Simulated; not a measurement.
# Cs2Cd2Br6, PBE: a self-consistent calculation at fixed positions

Program: an electronic-structure code (development build), plane waves with its own PAW datasets. The cell is a slab in vacuum. It was generated, and needn't be a real material.

## Input

Lengths are in Å, energies in eV and positions fractional. Keys for the starting density, mixing and convergence are left out.

```yaml
crystal:
  lattice:
    - [6.645996, 0.0, 0.0]
    - [-0.036074, 7.715589, 0.0]
    - [0.0, 0.0, 14.914963]
  atoms:
    - { symbol: Cs, position: [0.622401, 0.728408, 0.373886] }
    - { symbol: Cs, position: [0.152188, 0.739642, 0.06015] }
    - { symbol: Cd, position: [0.38201, 0.234687, 0.223561] }
    - { symbol: Cd, position: [0.884167, 0.246827, 0.222623] }
    - { symbol: Br, position: [0.639436, 0.510391, 0.14602] }
    - { symbol: Br, position: [0.139256, 0.493528, 0.304663] }
    - { symbol: Br, position: [0.637265, 0.241144, 0.37464] }
    - { symbol: Br, position: [0.131, 0.993744, 0.300318] }
    - { symbol: Br, position: [0.619077, 0.995382, 0.146914] }
    - { symbol: Br, position: [0.142747, 0.252521, 0.074061] }
kpoints:
  mp_grid: { grid: [3, 3, 1], shift: [0.0, 0.5, 0.0] }
magnetization:
  spin_polarized: false
scf:
  occupations: { method: fermi_dirac }
  lower_state_search: "off"
hamiltonian:
  pseudopotentials: { kind: paw }
  xc: pbe
basis:
  ecutwfc: 420
```

## Result

- Free energy: -44561.6905 eV per cell, -4456.1690 eV per atom (its zero depends on the PAW datasets)
- Energy extrapolated to zero smearing: -44561.6905 eV per cell
- Valence electrons: 100
- k-points at the start of the run: 5
- Spin: not polarised

Electrons near each atom are the smooth valence density's integral over a sphere (radii in Å: Cs 1.40, Cd 1.40, Br 1.40). The spheres may overlap, only waves up to 11 Å⁻¹ are summed, and the values aren't ionic charges.

| Atom | Electrons |
|---|---|
| Cs 1 | 6.67 |
| Cs 2 | 6.67 |
| Cd 3 | 18.60 |
| Cd 4 | 18.55 |
| Br 5 | 6.06 |
| Br 6 | 6.06 |
| Br 7 | 6.06 |
| Br 8 | 6.08 |
| Br 9 | 6.08 |
| Br 10 | 6.07 |

Long-wave Fourier components of the smooth valence density, as its integral over the cell times exp(-iG·r), in electrons:

| h k l | d, Å | Re | Im |
|---|---|---|---|
| 0 0 1 | 14.915 | 13.6 | -79.5 |
| 0 1 0 | 7.716 | 0.92 | -34.6 |
| 0 0 2 | 7.457 | -39.0 | -13.1 |
| 0 1 1 | 6.853 | -34.3 | -6.75 |
| 0 1 -1 | 6.853 | 35.1 | -3.78 |
| 1 0 0 | 6.646 | -1.29 | -1.44 |
| 1 0 1 | 6.071 | 6.01 | -5.31 |
| 1 0 -1 | 6.071 | 4.81 | -9.19 |
| 0 1 2 | 5.362 | -14.0 | 32.1 |
| 0 1 -2 | 5.362 | 9.16 | 34.2 |
| 1 -1 0 | 5.047 | -1.23 | 0.08 |
| 1 1 0 | 5.024 | -1.02 | -2.30 |
| 0 0 3 | 4.972 | -6.12 | 13.3 |
| 1 0 2 | 4.962 | -1.50 | -3.03 |

This state isn't known to be the ground state.
